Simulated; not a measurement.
# Ti2F6, revPBE: a self-consistent calculation at fixed positions

Program: an electronic-structure code (development build), plane waves with its own PAW datasets. The cell is a known structure type with other elements put in, at an estimated volume. It was generated, and needn't be a real material.

## Input

Lengths are in Å, energies in eV and positions fractional. Keys for the starting density, mixing and convergence are left out.

```yaml
crystal:
  lattice:
    - [5.08842398, 0.0, 0.0]
    - [-2.54421248, 4.4067067, 0.0]
    - [-2.54421248, 1.46890223, 4.53614782]
  atoms:
    - { symbol: Ti, position: [0.0, 0.0, 0.0] }
    - { symbol: Ti, position: [0.5, 0.5, 0.5] }
    - { symbol: F, position: [0.1305, 0.25, 0.25] }
    - { symbol: F, position: [0.75, 0.6305, 0.25] }
    - { symbol: F, position: [0.3695, 0.8695, 0.25] }
    - { symbol: F, position: [0.8695, 0.75, 0.75] }
    - { symbol: F, position: [0.25, 0.3695, 0.75] }
    - { symbol: F, position: [0.6305, 0.1305, 0.75] }
kpoints:
  mp_grid: { grid: [4, 4, 4], shift: [0.0, 0.0, 0.0] }
magnetization:
  spin_polarized: false
scf:
  occupations: { method: fermi_dirac }
  lower_state_search: "off"
hamiltonian:
  pseudopotentials: { kind: paw }
  xc: revpbe
basis:
  ecutwfc: 420
```

## Result

- Free energy: -9874.1490 eV per cell, -1234.2686 eV per atom (its zero depends on the PAW datasets)
- Energy extrapolated to zero smearing: -9874.0024 eV per cell
- Valence electrons: 66
- k-points at the start of the run: 13
- Spin: not polarised

Electrons near each atom are the smooth valence density's integral over a sphere (radii in Å: Ti 1.40, F 0.96). The spheres may overlap, only waves up to 11 Å⁻¹ are summed, and the values aren't ionic charges.

| Atom | Electrons |
|---|---|
| Ti 1 | 11.71 |
| Ti 2 | 11.71 |
| F 3 | 6.77 |
| F 4 | 6.77 |
| F 5 | 6.77 |
| F 6 | 6.77 |
| F 7 | 6.77 |
| F 8 | 6.77 |

Long-wave Fourier components of the smooth valence density, as its integral over the cell times exp(-iG·r), in electrons:

| h k l | d, Å | Re | Im |
|---|---|---|---|
| 1 0 -1 | 3.699 | 22.0 | 0.00 |
| 0 1 1 | 3.699 | 22.0 | 0.00 |
| 1 -1 0 | 3.699 | 22.0 | 0.00 |
| 0 1 -1 | 2.693 | 8.46 | 0.00 |
| 1 0 1 | 2.693 | 8.46 | 0.00 |
| 1 -1 -2 | 2.693 | 8.46 | 0.00 |
| 1 1 0 | 2.544 | -1.15 | 0.00 |
| 1 -2 -1 | 2.544 | -1.15 | 0.00 |
| 2 -1 -1 | 2.544 | -1.15 | 0.00 |
| 0 0 2 | 2.268 | -15.9 | 0.00 |
| 1 1 1 | 2.219 | -21.0 | 0.00 |
| 1 1 -1 | 2.219 | 21.0 | 0.00 |
| 1 -2 0 | 2.219 | -21.0 | 0.00 |
| 1 -2 -2 | 2.219 | 21.0 | 0.00 |

This state isn't known to be the ground state.
